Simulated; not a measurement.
# Si4Zr2, a composed functional: a self-consistent calculation at fixed positions

Program: an electronic-structure code (development build), plane waves with its own PAW datasets. The cell is disordered. It was generated, and needn't be a real material.

## Input

Lengths are in Å, energies in eV and positions fractional. Keys for the starting density, mixing and convergence are left out.

```yaml
crystal:
  lattice:
    - [4.856919, 0.712911, 0.166248]
    - [0.107845, 4.469293, 0.546483]
    - [0.874032, 0.082129, 5.296508]
  atoms:
    - { symbol: Si, position: [0.533582, 0.601359, 0.920464] }
    - { symbol: Si, position: [0.800143, 0.11531, 0.00574] }
    - { symbol: Zr, position: [0.792631, 0.60076, 0.409249] }
    - { symbol: Zr, position: [0.258326, 0.040798, 0.253979] }
    - { symbol: Si, position: [0.115863, 0.455448, 0.794179] }
    - { symbol: Si, position: [0.536883, 0.115279, 0.677454] }
kpoints:
  mp_grid: { grid: [4, 4, 4], shift: [0.0, 0.0, 0.0] }
magnetization:
  spin_polarized: false
scf:
  occupations: { method: tetrahedron }
  lower_state_search: "off"
hamiltonian:
  pseudopotentials: { kind: paw }
  xc: { exchange: { slater: 0.82, b88: 0.18 }, correlation: pbe }
basis:
  ecutwfc: 420
```

## Result

- Free energy: -10535.2082 eV per cell, -1755.8680 eV per atom (its zero depends on the PAW datasets)
- Valence electrons: 40
- k-points at the start of the run: 36
- Spin: not polarised

Electrons near each atom are the smooth valence density's integral over a sphere (radii in Å: Si 1.40, Zr 1.40). The spheres may overlap, only waves up to 11 Å⁻¹ are summed, and the values aren't ionic charges.

| Atom | Electrons |
|---|---|
| Si 1 | 3.49 |
| Si 2 | 3.54 |
| Zr 3 | 10.04 |
| Zr 4 | 9.99 |
| Si 5 | 3.38 |
| Si 6 | 3.52 |

Long-wave Fourier components of the smooth valence density, as its integral over the cell times exp(-iG·r), in electrons:

| h k l | d, Å | Re | Im |
|---|---|---|---|
| 0 0 1 | 5.233 | -3.49 | -8.09 |
| 1 0 0 | 4.762 | -0.31 | 1.47 |
| 0 1 0 | 4.411 | 0.78 | 0.62 |
| 1 0 1 | 3.881 | -4.48 | -6.31 |
| 0 1 1 | 3.569 | 5.21 | -8.24 |
| 1 1 0 | 3.507 | -7.47 | -9.35 |
| 1 1 1 | 3.258 | -3.02 | 6.22 |
| 1 0 -1 | 3.247 | 1.25 | -2.62 |
| 0 1 -1 | 3.205 | 2.42 | 1.16 |
| 1 -1 0 | 3.020 | 2.33 | -9.42 |
| 1 -1 1 | 2.659 | -8.85 | 2.67 |
| 1 1 -1 | 2.659 | 11.3 | -0.52 |
| 0 0 2 | 2.616 | -2.86 | 4.88 |
| 1 -1 -1 | 2.574 | 6.19 | 7.20 |

This state isn't known to be the ground state.
